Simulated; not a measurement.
# Cl6Tb6B2H2, PBE: a self-consistent calculation at fixed positions

Program: an electronic-structure code (development build), plane waves with its own PAW datasets. The cell is a known structure type with other elements put in, then strained and with its atoms displaced. It was generated, and needn't be a real material.

## Input

Lengths are in Å, energies in eV and positions fractional. Keys for the starting density, mixing and convergence are left out.

```yaml
crystal:
  lattice:
    - [8.163062, -0.037365, 0.045092]
    - [-0.017682, 3.852281, 0.05227]
    - [-2.054773, 0.159487, 10.907793]
  atoms:
    - { symbol: Cl, position: [0.648757, 0.751786, 0.60005] }
    - { symbol: Cl, position: [0.361699, 0.246101, 0.403271] }
    - { symbol: Tb, position: [0.285148, 0.745595, 0.60042] }
    - { symbol: Tb, position: [0.711148, 0.239968, 0.39608] }
    - { symbol: Cl, position: [0.080431, 0.251349, 0.118492] }
    - { symbol: Cl, position: [0.906371, 0.748756, 0.872467] }
    - { symbol: Tb, position: [0.612004, 0.227507, 0.806394] }
    - { symbol: Tb, position: [0.370378, 0.731395, 0.181357] }
    - { symbol: Cl, position: [0.030714, 0.270624, 0.632298] }
    - { symbol: Cl, position: [0.955993, 0.764175, 0.355616] }
    - { symbol: Tb, position: [0.223809, 0.2498, 0.894798] }
    - { symbol: Tb, position: [0.796859, 0.767839, 0.108682] }
    - { symbol: B, position: [0.52332, 0.260906, 0.034726] }
    - { symbol: B, position: [0.470696, 0.769728, 0.959528] }
    - { symbol: H, position: [0.401376, 0.75881, 0.814048] }
    - { symbol: H, position: [0.611665, 0.23335, 0.196254] }
kpoints:
  mp_grid: { grid: [3, 5, 2], shift: [0.5, 0.0, 0.0] }
magnetization:
  spin_polarized: false
scf:
  occupations: { method: fermi_dirac }
  lower_state_search: "off"
hamiltonian:
  pseudopotentials: { kind: paw }
  xc: pbe
basis:
  ecutwfc: 420
```

## Result

- Free energy: -66472.5473 eV per cell, -4154.5342 eV per atom (its zero depends on the PAW datasets)
- Energy extrapolated to zero smearing: -66470.0605 eV per cell
- Valence electrons: 164
- k-points at the start of the run: 16
- Spin: not polarised

Electrons near each atom are the smooth valence density's integral over a sphere (radii in Å: Cl 1.28, Tb 1.40, B 1.15, H 0.66). The spheres may overlap, only waves up to 11 Å⁻¹ are summed, and the values aren't ionic charges.

| Atom | Electrons |
|---|---|
| Cl 1 | 6.24 |
| Cl 2 | 6.24 |
| Tb 3 | 16.84 |
| Tb 4 | 16.86 |
| Cl 5 | 6.25 |
| Cl 6 | 6.23 |
| Tb 7 | 16.86 |
| Tb 8 | 16.85 |
| Cl 9 | 6.22 |
| Cl 10 | 6.25 |
| Tb 11 | 16.87 |
| Tb 12 | 16.84 |
| B 13 | 2.51 |
| B 14 | 2.57 |
| H 15 | 0.62 |
| H 16 | 0.60 |

Long-wave Fourier components of the smooth valence density, as its integral over the cell times exp(-iG·r), in electrons:

| h k l | d, Å | Re | Im |
|---|---|---|---|
| 0 0 1 | 10.916 | 9.61 | 0.06 |
| 1 0 0 | 8.030 | -16.9 | -0.80 |
| 1 0 -1 | 7.106 | -9.02 | 0.82 |
| 1 0 1 | 5.976 | 14.9 | -4.60 |
| 0 0 2 | 5.458 | -1.17 | -1.67 |
| 1 0 -2 | 4.946 | 22.0 | 0.29 |
| 1 0 2 | 4.179 | -4.48 | -4.95 |
| 2 0 0 | 4.015 | -33.5 | 4.28 |
| 2 0 -1 | 4.009 | -22.5 | 2.09 |
| 0 1 0 | 3.851 | 2.53 | -0.09 |
| 0 1 1 | 3.663 | 19.1 | 1.47 |
| 0 0 3 | 3.639 | -20.8 | -1.52 |
| 0 1 -1 | 3.601 | -17.1 | -0.13 |
| 2 0 1 | 3.567 | 28.3 | 5.05 |

This state isn't known to be the ground state.
